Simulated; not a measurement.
# BaAu5SrPr2Sb2, LDA: a self-consistent calculation at fixed positions

Program: an electronic-structure code (development build), plane waves with its own PAW datasets. The cell is a stack of two films. It was generated, and needn't be a real material.

## Input

Lengths are in Å, energies in eV and positions fractional. Keys for the starting density, mixing and convergence are left out.

```yaml
crystal:
  lattice:
    - [5.377308, 0.032287, -0.01121]
    - [2.716614, 4.6553, -0.012735]
    - [-0.026504, -0.019464, 12.820184]
  atoms:
    - { symbol: Ba, position: [0.097118, 0.881534, 0.109116] }
    - { symbol: Au, position: [0.745505, 0.510935, 0.113754] }
    - { symbol: Au, position: [0.388368, 0.190111, 0.093419] }
    - { symbol: Au, position: [0.612184, 0.81987, 0.296395] }
    - { symbol: Au, position: [0.101622, 0.341435, 0.305442] }
    - { symbol: Au, position: [0.601811, 0.378052, 0.311233] }
    - { symbol: Sr, position: [0.016915, 0.350821, 0.695854] }
    - { symbol: Pr, position: [0.322502, 0.638702, 0.494522] }
    - { symbol: Pr, position: [0.641729, 0.982065, 0.881322] }
    - { symbol: Sb, position: [0.390838, 0.641345, 0.826496] }
    - { symbol: Sb, position: [0.604586, 0.019243, 0.549489] }
kpoints:
  mp_grid: { grid: [4, 4, 2], shift: [0.0, 0.5, 0.5] }
magnetization:
  spin_polarized: false
scf:
  occupations: { method: fermi_dirac, width: 0.1012 }
  lower_state_search: "off"
hamiltonian:
  pseudopotentials: { kind: paw }
  xc: lda
basis:
  ecutwfc: 420
```

## Result

- Free energy: -99726.8572 eV per cell, -9066.0779 eV per atom (its zero depends on the PAW datasets)
- Energy extrapolated to zero smearing: -99726.2492 eV per cell
- Valence electrons: 171
- k-points at the start of the run: 16
- Spin: not polarised

Electrons near each atom are the smooth valence density's integral over a sphere (radii in Å: Ba 1.40, Au 1.40, Sr 1.40, Pr 1.40, Sb 1.40). The spheres may overlap, only waves up to 11 Å⁻¹ are summed, and the values aren't ionic charges.

| Atom | Electrons |
|---|---|
| Ba 1 | 7.48 |
| Au 2 | 17.90 |
| Au 3 | 17.88 |
| Au 4 | 18.02 |
| Au 5 | 17.93 |
| Au 6 | 18.06 |
| Sr 7 | 8.01 |
| Pr 8 | 10.43 |
| Pr 9 | 10.45 |
| Sb 10 | 13.25 |
| Sb 11 | 13.20 |

Long-wave Fourier components of the smooth valence density, as its integral over the cell times exp(-iG·r), in electrons:

| h k l | d, Å | Re | Im |
|---|---|---|---|
| 0 0 1 | 12.820 | 4.51 | -46.3 |
| 0 0 2 | 6.410 | -20.6 | 1.30 |
| 1 1 0 | 4.677 | -20.6 | -8.00 |
| 0 1 0 | 4.639 | -14.9 | -8.88 |
| 1 0 0 | 4.628 | -40.1 | 9.84 |
| 1 1 -1 | 4.401 | 12.4 | -22.5 |
| 1 1 1 | 4.386 | -16.3 | 8.71 |
| 0 1 -1 | 4.366 | 16.0 | -16.9 |
| 0 1 1 | 4.358 | -15.9 | 12.8 |
| 1 0 -1 | 4.356 | -12.2 | -6.26 |
| 1 0 1 | 4.350 | 11.4 | 6.32 |
| 0 0 3 | 4.273 | -1.40 | 0.65 |
| 1 1 -2 | 3.787 | 8.16 | 8.68 |
| 1 1 2 | 3.769 | 0.57 | 32.7 |

This state isn't known to be the ground state.
